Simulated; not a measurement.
# NdS2Rb, r2SCAN +U: a self-consistent calculation at fixed positions

Program: an electronic-structure code (development build), plane waves with its own PAW datasets. The cell is strained, with displaced atoms. It was generated, and needn't be a real material.

## Input

Lengths are in Å, energies in eV and positions fractional. Keys for the starting density, mixing and convergence are left out.

```yaml
crystal:
  lattice:
    - [2.072707, 3.568799, -0.05962]
    - [-2.097459, 3.58309, -0.032463]
    - [-2.138623, 1.102387, 7.415215]
  atoms:
    - { symbol: Nd, position: [0.532123, 0.982651, 0.496509] }
    - { symbol: S, position: [0.232635, 0.558582, 0.701505] }
    - { symbol: S, position: [0.764417, 0.456032, 0.309147] }
    - { symbol: Rb, position: [0.011857, 0.017703, 0.993622] }
kpoints:
  mp_grid: { grid: [5, 5, 3], shift: [0.0, 0.5, 0.5] }
magnetization:
  spin_polarized: false
scf:
  occupations: { method: fermi_dirac }
hamiltonian:
  pseudopotentials: { kind: paw }
  xc: r2scan
  hubbard:
    projectors: all-electron-ortho-atomic
    sites: [{ species: Nd, l: f, u_eff: 3.44 }]
basis:
  ecutwfc: 500
```

## Result

- Free energy: -12438.8154 eV per cell, -3109.7038 eV per atom (its zero depends on the PAW datasets)
- Energy extrapolated to zero smearing: -12438.7598 eV per cell
- Valence electrons: 35
- k-points at the start of the run: 38
- Spin: not polarised

Electrons near each atom are the smooth valence density's integral over a sphere (radii in Å: Nd 1.40, S 1.32, Rb 1.40). The spheres may overlap, only waves up to 11 Å⁻¹ are summed, and the values aren't ionic charges.

| Atom | Electrons |
|---|---|
| Nd 1 | 11.48 |
| S 2 | 5.42 |
| S 3 | 5.44 |
| Rb 4 | 7.49 |

Eigenvalues of the Hubbard occupation matrices (for one spin):

- Nd 1 4f: 0.01 0.01 0.01 0.03 0.04 0.55 0.99

Long-wave Fourier components of the smooth valence density, as its integral over the cell times exp(-iG·r), in electrons:

| h k l | d, Å | Re | Im |
|---|---|---|---|
| 0 0 1 | 7.415 | -7.90 | 0.18 |
| 0 0 2 | 3.707 | 7.67 | 1.16 |
| 0 1 1 | 3.566 | -2.59 | -1.40 |
| 1 1 0 | 3.544 | -1.23 | -0.27 |
| 1 0 0 | 3.531 | -1.88 | 1.20 |
| 1 0 -1 | 3.442 | 5.77 | -2.55 |
| 0 1 0 | 3.438 | 6.07 | 0.59 |
| 1 1 1 | 3.378 | 5.73 | -0.78 |
| 1 1 -1 | 3.043 | 15.5 | -1.72 |
| 0 1 2 | 3.028 | 15.9 | 0.27 |
| 1 0 1 | 2.983 | 15.4 | -1.41 |
| 1 0 -2 | 2.828 | 0.56 | 1.12 |
| 0 1 -1 | 2.807 | 0.72 | -1.14 |
| 1 1 2 | 2.752 | -0.14 | -0.32 |

This state isn't known to be the ground state.
